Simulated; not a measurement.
# Nd4Sn2Zn10, PBE: a self-consistent calculation at fixed positions

Program: an electronic-structure code (development build), plane waves with its own PAW datasets. The cell is strained, with displaced atoms. It was generated, and needn't be a real material.

## Input

Lengths are in Å, energies in eV and positions fractional. Keys for the starting density, mixing and convergence are left out.

```yaml
crystal:
  lattice:
    - [4.508975, -0.001198, 0.001155]
    - [2.256709, -8.372001, -0.000183]
    - [-0.002354, -0.000835, -9.201782]
  atoms:
    - { symbol: Nd, position: [0.791592, 0.408595, 0.749035] }
    - { symbol: Nd, position: [0.200687, 0.586964, 0.2509] }
    - { symbol: Nd, position: [0.993678, 0.999607, 0.004579] }
    - { symbol: Nd, position: [0.98955, 0.997739, 0.503217] }
    - { symbol: Sn, position: [0.446439, 0.097308, 0.753025] }
    - { symbol: Sn, position: [0.552092, 0.893283, 0.25181] }
    - { symbol: Zn, position: [0.187464, 0.625438, 0.890849] }
    - { symbol: Zn, position: [0.818098, 0.370758, 0.387897] }
    - { symbol: Zn, position: [0.803389, 0.373421, 0.109803] }
    - { symbol: Zn, position: [0.162847, 0.628706, 0.609394] }
    - { symbol: Zn, position: [0.351904, 0.309603, 0.97983] }
    - { symbol: Zn, position: [0.655011, 0.687121, 0.485075] }
    - { symbol: Zn, position: [0.641864, 0.687796, 0.015011] }
    - { symbol: Zn, position: [0.342984, 0.312786, 0.524076] }
    - { symbol: Zn, position: [0.604352, 0.794989, 0.751859] }
    - { symbol: Zn, position: [0.398319, 0.208754, 0.254039] }
kpoints:
  mp_grid: { grid: [4, 2, 2], shift: [0.5, 0.5, 0.0] }
magnetization:
  spin_polarized: false
scf:
  occupations: { method: gaussian, width: 0.1095 }
  lower_state_search: "off"
hamiltonian:
  pseudopotentials: { kind: paw }
  xc: pbe
basis:
  ecutwfc: 420
```

## Result

- Free energy: -74561.4777 eV per cell, -4660.0924 eV per atom (its zero depends on the PAW datasets)
- Energy extrapolated to zero smearing: -74561.1383 eV per cell
- Valence electrons: 204
- k-points at the start of the run: 8
- Spin: not polarised

Electrons near each atom are the smooth valence density's integral over a sphere (radii in Å: Nd 1.40, Sn 1.40, Zn 1.40). The spheres may overlap, only waves up to 11 Å⁻¹ are summed, and the values aren't ionic charges.

| Atom | Electrons |
|---|---|
| Nd 1 | 11.50 |
| Nd 2 | 11.50 |
| Nd 3 | 11.43 |
| Nd 4 | 11.43 |
| Sn 5 | 12.41 |
| Sn 6 | 12.37 |
| Zn 7 | 11.31 |
| Zn 8 | 11.29 |
| Zn 9 | 11.30 |
| Zn 10 | 11.32 |
| Zn 11 | 11.31 |
| Zn 12 | 11.33 |
| Zn 13 | 11.33 |
| Zn 14 | 11.30 |
| Zn 15 | 11.28 |
| Zn 16 | 11.21 |

Long-wave Fourier components of the smooth valence density, as its integral over the cell times exp(-iG·r), in electrons:

| h k l | d, Å | Re | Im |
|---|---|---|---|
| 0 0 1 | 9.202 | -0.05 | 0.73 |
| 0 1 0 | 8.371 | -18.4 | 0.30 |
| 0 1 1 | 6.193 | -9.57 | 0.32 |
| 0 1 -1 | 6.192 | 9.74 | -0.61 |
| 0 0 2 | 4.601 | 4.94 | 0.00 |
| 1 1 0 | 4.354 | -18.6 | 1.28 |
| 1 0 0 | 4.353 | -18.8 | 1.62 |
| 0 2 0 | 4.186 | -14.1 | 1.04 |
| 0 1 2 | 4.032 | -8.02 | 0.51 |
| 0 1 -2 | 4.032 | -8.27 | 0.53 |
| 1 1 -1 | 3.937 | 6.77 | 0.73 |
| 1 0 -1 | 3.936 | -6.95 | -0.61 |
| 1 1 1 | 3.935 | -1.92 | -2.32 |
| 1 0 1 | 3.934 | 1.56 | -0.39 |

This state isn't known to be the ground state.
